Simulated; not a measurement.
# Ba2In8Ir2, a composed functional: a self-consistent calculation at fixed positions

Program: an electronic-structure code (development build), plane waves with its own PAW datasets. The cell is a crystal's, with a point defect. It was generated, and needn't be a real material.

## Input

Lengths are in Å, energies in eV and positions fractional. Keys for the starting density, mixing and convergence are left out.

```yaml
crystal:
  lattice:
    - [8.623822, 0.038033, -0.253587]
    - [0.019346, 4.176863, 0.060981]
    - [-0.232002, 0.109681, 7.52163]
  atoms:
    - { symbol: Ba, position: [0.277405, 0.030458, 0.585812] }
    - { symbol: Ba, position: [0.756625, 0.970034, 0.386982] }
    - { symbol: In, position: [0.273389, 0.993251, 0.185159] }
    - { symbol: Ir, position: [0.759927, 0.989761, 0.806166] }
    - { symbol: In, position: [0.046131, 0.521649, 0.277502] }
    - { symbol: In, position: [0.467638, 0.510629, 0.273296] }
    - { symbol: In, position: [0.572457, 0.486568, 0.700782] }
    - { symbol: In, position: [0.966305, 0.503645, 0.69386] }
    - { symbol: Ir, position: [0.263071, 0.518265, 0.953437] }
    - { symbol: In, position: [0.754698, 0.444988, 0.073044] }
    - { symbol: In, position: [0.973729, 0.968927, 0.019306] }
    - { symbol: In, position: [0.493971, 0.031583, 0.003527] }
kpoints:
  mp_grid: { grid: [2, 4, 3], shift: [0.5, 0.5, 0.0] }
magnetization:
  spin_polarized: false
scf:
  occupations: { method: fermi_dirac }
  lower_state_search: "off"
hamiltonian:
  pseudopotentials: { kind: paw }
  xc: { exchange: { slater: 0.22, rpbe: 0.78 }, correlation: lyp }
basis:
  ecutwfc: 420
```

## Result

- Free energy: -79963.6677 eV per cell, -6663.6390 eV per atom (its zero depends on the PAW datasets)
- Energy extrapolated to zero smearing: -79963.6189 eV per cell
- Valence electrons: 158
- k-points at the start of the run: 12
- Spin: not polarised

Electrons near each atom are the smooth valence density's integral over a sphere (radii in Å: Ba 1.40, In 1.40, Ir 1.40). The spheres may overlap, only waves up to 11 Å⁻¹ are summed, and the values aren't ionic charges.

| Atom | Electrons |
|---|---|
| Ba 1 | 7.47 |
| Ba 2 | 7.55 |
| In 3 | 11.99 |
| Ir 4 | 16.17 |
| In 5 | 11.65 |
| In 6 | 11.73 |
| In 7 | 11.59 |
| In 8 | 11.49 |
| Ir 9 | 15.90 |
| In 10 | 11.74 |
| In 11 | 11.87 |
| In 12 | 11.79 |

Long-wave Fourier components of the smooth valence density, as its integral over the cell times exp(-iG·r), in electrons:

| h k l | d, Å | Re | Im |
|---|---|---|---|
| 1 0 0 | 8.612 | -2.29 | 3.72 |
| 0 0 1 | 7.509 | 34.2 | -0.60 |
| 1 0 -1 | 5.837 | 16.6 | -3.78 |
| 1 0 1 | 5.497 | -19.4 | -1.94 |
| 2 0 0 | 4.306 | -5.15 | 8.28 |
| 0 1 0 | 4.175 | -7.99 | 0.79 |
| 2 0 -1 | 3.837 | -11.5 | 13.0 |
| 1 1 0 | 3.772 | 1.56 | 11.4 |
| 0 0 2 | 3.755 | -10.6 | -6.58 |
| 1 -1 0 | 3.742 | -3.63 | 1.49 |
| 0 1 1 | 3.696 | 8.62 | 1.07 |
| 2 0 1 | 3.642 | -6.70 | 1.13 |
| 0 1 -1 | 3.604 | 5.89 | -3.11 |
| 1 0 -2 | 3.520 | 2.70 | -7.36 |

This state isn't known to be the ground state.
